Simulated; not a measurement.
# Ca4Hg2, a composed functional: a self-consistent calculation at fixed positions

Program: an electronic-structure code (development build), plane waves with its own PAW datasets. The cell is a known structure type with other elements put in, at an estimated volume. It was generated, and needn't be a real material.

## Input

Lengths are in Å, energies in eV and positions fractional. Keys for the starting density, mixing and convergence are left out.

```yaml
crystal:
  lattice:
    - [0.0, 4.555341, 0.0]
    - [4.555341, 0.0, 0.0]
    - [2.27767, 2.27767, -7.981497]
  atoms:
    - { symbol: Ca, position: [0.5, 0.0, 0.0] }
    - { symbol: Ca, position: [0.0, 0.5, 0.0] }
    - { symbol: Ca, position: [0.334, 0.334, 0.332] }
    - { symbol: Ca, position: [0.666, 0.666, 0.668] }
    - { symbol: Hg, position: [0.14, 0.14, 0.72] }
    - { symbol: Hg, position: [0.86, 0.86, 0.28] }
kpoints:
  mp_grid: { grid: [3, 3, 1], shift: [0, 0, 0] }
magnetization:
  spin_polarized: false
scf:
  occupations: { method: fermi_dirac }
hamiltonian:
  pseudopotentials: { kind: paw }
  xc:
    exchange: pbe
    correlation: pbe
    exx: { coeff: 0.193, omega: 0.159 }
basis:
  ecutwfc: 420
```

## Result

The hybrid ran on the mesh above. Its free energy and density were then corrected to a 4×4×3 mesh, by adding the change that a PBE run showed between the two meshes.

- Free energy: -34902.8682 eV per cell, -5817.1447 eV per atom (its zero depends on the PAW datasets)
- Valence electrons: 80
- k-points at the start of the run: 4
- Spin: not polarised

Electrons near each atom are the smooth valence density's integral over a sphere (radii in Å: Ca 1.40, Hg 1.40). The spheres may overlap, only waves up to 11 Å⁻¹ are summed, and the values aren't ionic charges.

| Atom | Electrons |
|---|---|
| Ca 1 | 8.54 |
| Ca 2 | 8.54 |
| Ca 3 | 8.40 |
| Ca 4 | 8.40 |
| Hg 5 | 18.68 |
| Hg 6 | 18.68 |

Long-wave Fourier components of the smooth valence density, as the integral over the cell of the density times exp(-iG·r), in electrons:

| h k l | d, Å | Re | Im |
|---|---|---|---|
| 0 0 1 | 7.981 | 2.14 | 0.00 |
| 0 1 0 | 4.380 | 12.9 | 0.00 |
| 1 0 0 | 4.380 | 12.9 | 0.00 |
| 0 1 1 | 4.380 | 12.9 | 0.00 |
| 1 0 1 | 4.380 | 12.9 | 0.00 |
| 0 0 2 | 3.991 | -21.5 | 0.00 |
| 0 1 -1 | 3.460 | -12.0 | 0.00 |
| 1 0 -1 | 3.460 | -12.0 | 0.00 |
| 0 1 2 | 3.460 | -12.0 | 0.00 |
| 1 0 2 | 3.460 | -12.0 | 0.00 |
| 1 -1 0 | 3.221 | 26.4 | 0.00 |
| 1 1 1 | 3.221 | 26.4 | 0.00 |
| 1 1 2 | 2.987 | -21.0 | 0.00 |
| 1 -1 1 | 2.987 | -21.0 | 0.00 |

This state isn't known to be the ground state.
